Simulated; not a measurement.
# NdB6, PBE: a self-consistent calculation at fixed positions

Program: an electronic-structure code (development build), plane waves with its own PAW datasets. The cell is strained, with displaced atoms. It was generated, and needn't be a real material.

## Input

Lengths are in Å, energies in eV and positions fractional. Keys for the starting density, mixing and convergence are left out.

```yaml
crystal:
  lattice:
    - [4.218001, -0.002254, 0.00013]
    - [-0.002254, 4.212174, 0.002791]
    - [0.00013, 0.002791, 4.213122]
  atoms:
    - { symbol: Nd, position: [0.98206, 0.988333, 0.039674] }
    - { symbol: B, position: [0.47108, 0.52641, 0.178835] }
    - { symbol: B, position: [0.533868, 0.516081, 0.780389] }
    - { symbol: B, position: [0.232929, 0.495549, 0.562569] }
    - { symbol: B, position: [0.745216, 0.526439, 0.446605] }
    - { symbol: B, position: [0.540843, 0.232561, 0.494332] }
    - { symbol: B, position: [0.500025, 0.777762, 0.524145] }
kpoints:
  mp_grid: { grid: [4, 4, 4], shift: [0.0, 0.5, 0.0] }
magnetization:
  spin_polarized: false
scf:
  occupations: { method: fermi_dirac, width: 0.0651 }
  lower_state_search: "off"
hamiltonian:
  pseudopotentials: { kind: paw }
  xc: pbe
basis:
  ecutwfc: 420
```

## Result

- Free energy: -8264.2540 eV per cell, -1180.6077 eV per atom (its zero depends on the PAW datasets)
- Energy extrapolated to zero smearing: -8264.1005 eV per cell
- Valence electrons: 32
- k-points at the start of the run: 32
- Spin: not polarised

Electrons near each atom are the smooth valence density's integral over a sphere (radii in Å: Nd 1.40, B 1.15). The spheres may overlap, only waves up to 11 Å⁻¹ are summed, and the values aren't ionic charges.

| Atom | Electrons |
|---|---|
| Nd 1 | 11.47 |
| B 2 | 3.44 |
| B 3 | 4.01 |
| B 4 | 3.46 |
| B 5 | 4.00 |
| B 6 | 3.61 |
| B 7 | 3.88 |

Long-wave Fourier components of the smooth valence density, as the integral over the cell of the density times exp(-iG·r), in electrons:

| h k l | d, Å | Re | Im |
|---|---|---|---|
| 1 0 0 | 4.218 | 1.12 | 1.68 |
| 0 0 1 | 4.213 | 2.12 | -1.75 |
| 0 1 0 | 4.212 | 1.48 | 1.52 |
| 1 -1 0 | 2.982 | 8.68 | 0.65 |
| 1 0 1 | 2.981 | 8.78 | -1.65 |
| 0 1 1 | 2.981 | 7.66 | -1.40 |
| 1 0 -1 | 2.981 | 7.41 | 2.09 |
| 1 1 0 | 2.979 | 8.73 | 0.74 |
| 0 1 -1 | 2.977 | 7.60 | 2.25 |
| 1 -1 -1 | 2.435 | 6.08 | 1.40 |
| 1 1 1 | 2.433 | 5.40 | -0.21 |
| 1 -1 1 | 2.433 | 5.13 | -0.80 |
| 1 1 -1 | 2.431 | 5.37 | 2.00 |
| 2 0 0 | 2.109 | 4.68 | 0.19 |

This state isn't known to be the ground state. Spin polarisation was switched off, and a magnetic state may lie much lower.
